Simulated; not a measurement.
# TbCe7O16, r2SCAN: a self-consistent calculation at fixed positions

Program: an electronic-structure code (development build), plane waves with its own PAW datasets. The cell is a crystal's, with a point defect. It was generated, and needn't be a real material.

## Input

Lengths are in Å, energies in eV and positions fractional. Keys for the starting density, mixing and convergence are left out.

```yaml
crystal:
  lattice:
    - [0.0, 5.41322845, 5.41322845]
    - [5.41322845, 0.0, 5.41322845]
    - [5.41322845, 5.41322845, 0.0]
  atoms:
    - { symbol: Tb, position: [0.0, 0.0, 0.0], spin: 6.0 }
    - { symbol: Ce, position: [0.0, 0.0, 0.5] }
    - { symbol: Ce, position: [0.0, 0.5, 0.0] }
    - { symbol: Ce, position: [0.0, 0.5, 0.5] }
    - { symbol: Ce, position: [0.5, 0.0, 0.0] }
    - { symbol: Ce, position: [0.5, 0.0, 0.5] }
    - { symbol: Ce, position: [0.5, 0.5, 0.0] }
    - { symbol: Ce, position: [0.5, 0.5, 0.5] }
    - { symbol: O, position: [0.125379542, 0.125379542, 0.125379542] }
    - { symbol: O, position: [0.125379542, 0.125379542, 0.623861375] }
    - { symbol: O, position: [0.125379542, 0.623861375, 0.125379542] }
    - { symbol: O, position: [0.125, 0.625, 0.625] }
    - { symbol: O, position: [0.623861375, 0.125379542, 0.125379542] }
    - { symbol: O, position: [0.625, 0.125, 0.625] }
    - { symbol: O, position: [0.625, 0.625, 0.125] }
    - { symbol: O, position: [0.625, 0.625, 0.625] }
    - { symbol: O, position: [0.375, 0.375, 0.375] }
    - { symbol: O, position: [0.375, 0.375, 0.875] }
    - { symbol: O, position: [0.375, 0.875, 0.375] }
    - { symbol: O, position: [0.376138625, 0.874620458, 0.874620458] }
    - { symbol: O, position: [0.875, 0.375, 0.375] }
    - { symbol: O, position: [0.874620458, 0.376138625, 0.874620458] }
    - { symbol: O, position: [0.874620458, 0.874620458, 0.376138625] }
    - { symbol: O, position: [0.874620458, 0.874620458, 0.874620458] }
kpoints:
  mp_grid: { grid: [3, 3, 3], shift: [0.0, 0.0, 0.0] }
magnetization:
  spin_polarized: true
scf:
  occupations: { method: fermi_dirac, width: 0.0384 }
hamiltonian:
  pseudopotentials: { kind: paw }
  xc: r2scan
basis:
  ecutwfc: 500
total_charge: -1
```

## Result

- Free energy: -65216.3077 eV per cell, -2717.3462 eV per atom (its zero depends on the PAW datasets)
- Energy extrapolated to zero smearing: -65216.2925 eV per cell
- Valence electrons: 200
- k-points at the start of the run: 14 (the crystal's symmetry wasn't imposed)
- Spin: collinear
- Total spin moment of the cell: about 6.0 μB

Electrons near each atom are the smooth valence density's integral over a sphere (radii in Å: Tb 1.40, Ce 1.40, O 0.95). The spheres may overlap, only waves up to 11 Å⁻¹ are summed, and the values aren't ionic charges. The spin moments are the program's own, from other spheres that don't overlap.

| Atom | Electrons | Spin moment, μB |
|---|---|---|
| Tb 1 | 16.77 | 6.04 |
| Ce 2 | 9.43 | -0.01 |
| Ce 3 | 9.43 | -0.03 |
| Ce 4 | 9.43 | -0.03 |
| Ce 5 | 9.43 | -0.01 |
| Ce 6 | 9.43 | -0.01 |
| Ce 7 | 9.43 | -0.03 |
| Ce 8 | 9.43 | -0.02 |
| O 9 | 5.74 | 0.01 |
| O 10 | 5.74 | 0.01 |
| O 11 | 5.74 | 0.01 |
| O 12 | 5.74 | 0.00 |
| O 13 | 5.74 | 0.01 |
| O 14 | 5.74 | 0.00 |
| O 15 | 5.74 | 0.00 |
| O 16 | 5.74 | 0.00 |
| O 17 | 5.74 | 0.00 |
| O 18 | 5.74 | 0.00 |
| O 19 | 5.74 | 0.00 |
| O 20 | 5.74 | 0.01 |
| O 21 | 5.74 | 0.00 |
| O 22 | 5.74 | 0.01 |
| O 23 | 5.74 | 0.01 |
| O 24 | 5.74 | 0.01 |

Long-wave Fourier components of the smooth valence density, as its integral over the cell times exp(-iG·r), in electrons:

| h k l | d, Å | Re | Im |
|---|---|---|---|
| 0 0 1 | 6.251 | 7.05 | 0.00 |
| 0 1 0 | 6.251 | 7.04 | 0.00 |
| 1 0 0 | 6.251 | 7.05 | 0.00 |
| 1 1 1 | 6.251 | 7.05 | 0.00 |
| 0 1 1 | 5.413 | 6.91 | 0.00 |
| 1 0 1 | 5.413 | 6.91 | 0.00 |
| 1 1 0 | 5.413 | 6.91 | 0.00 |
| 0 1 -1 | 3.828 | 7.11 | 0.00 |
| 1 0 -1 | 3.828 | 7.11 | 0.00 |
| 1 1 2 | 3.828 | 7.11 | 0.00 |
| 1 -1 0 | 3.828 | 7.11 | 0.00 |
| 1 2 1 | 3.828 | 7.11 | 0.00 |
| 2 1 1 | 3.828 | 7.11 | 0.00 |
| 0 1 2 | 3.264 | 6.96 | 0.00 |

This state isn't known to be the ground state. An open f shell has many self-consistent states, and a run often ends in a higher one.
